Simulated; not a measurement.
# SnAuZn, a composed functional: a self-consistent calculation at fixed positions

Program: an electronic-structure code (development build), plane waves with its own PAW datasets. The cell is a known structure type with other elements put in, then strained and with its atoms displaced. It was generated, and needn't be a real material.

## Input

Lengths are in Å, energies in eV and positions fractional. Keys for the starting density, mixing and convergence are left out.

```yaml
crystal:
  lattice:
    - [0.032409, 3.236678, 3.210296]
    - [3.216132, 0.051518, 3.191187]
    - [3.274519, 3.275955, -0.006868]
  atoms:
    - { symbol: Sn, position: [0.994475, 0.051677, 0.992256] }
    - { symbol: Au, position: [0.245597, 0.261275, 0.227026] }
    - { symbol: Zn, position: [0.503475, 0.493519, 0.54189] }
kpoints:
  mp_grid: { grid: [5, 5, 5], shift: [0.0, 0.0, 0.5] }
magnetization:
  spin_polarized: false
scf:
  occupations: { method: fermi_dirac }
  lower_state_search: "off"
hamiltonian:
  pseudopotentials: { kind: paw }
  xc: { exchange: rpbe, correlation: pbe }
basis:
  ecutwfc: 420
```

## Result

- Free energy: -22521.0854 eV per cell, -7507.0285 eV per atom (its zero depends on the PAW datasets)
- Energy extrapolated to zero smearing: -22521.0746 eV per cell
- Valence electrons: 45
- k-points at the start of the run: 63
- Spin: not polarised

Electrons near each atom are the smooth valence density's integral over a sphere (radii in Å: Sn 1.40, Au 1.40, Zn 1.40). The spheres may overlap, only waves up to 11 Å⁻¹ are summed, and the values aren't ionic charges.

| Atom | Electrons |
|---|---|
| Sn 1 | 12.23 |
| Au 2 | 17.97 |
| Zn 3 | 11.07 |

Long-wave Fourier components of the smooth valence density, as its integral over the cell times exp(-iG·r), in electrons:

| h k l | d, Å | Re | Im |
|---|---|---|---|
| 0 0 1 | 3.759 | 2.56 | -10.8 |
| 1 1 1 | 3.749 | -1.18 | 13.7 |
| 1 0 0 | 3.699 | 0.58 | -13.1 |
| 0 1 0 | 3.670 | -1.25 | -17.0 |
| 1 0 1 | 3.230 | 4.72 | -3.88 |
| 0 1 1 | 3.228 | 4.41 | -5.20 |
| 1 1 0 | 3.204 | 4.56 | -1.75 |
| 1 1 2 | 2.316 | 20.8 | -2.54 |
| 1 0 -1 | 2.283 | 21.5 | 0.60 |
| 2 1 1 | 2.279 | 21.3 | -2.01 |
| 0 1 -1 | 2.270 | 20.7 | -1.94 |
| 1 2 1 | 2.265 | 20.5 | -4.43 |
| 1 -1 0 | 2.252 | 21.0 | 2.52 |
| 0 1 2 | 1.964 | -2.08 | 8.39 |

This state isn't known to be the ground state.
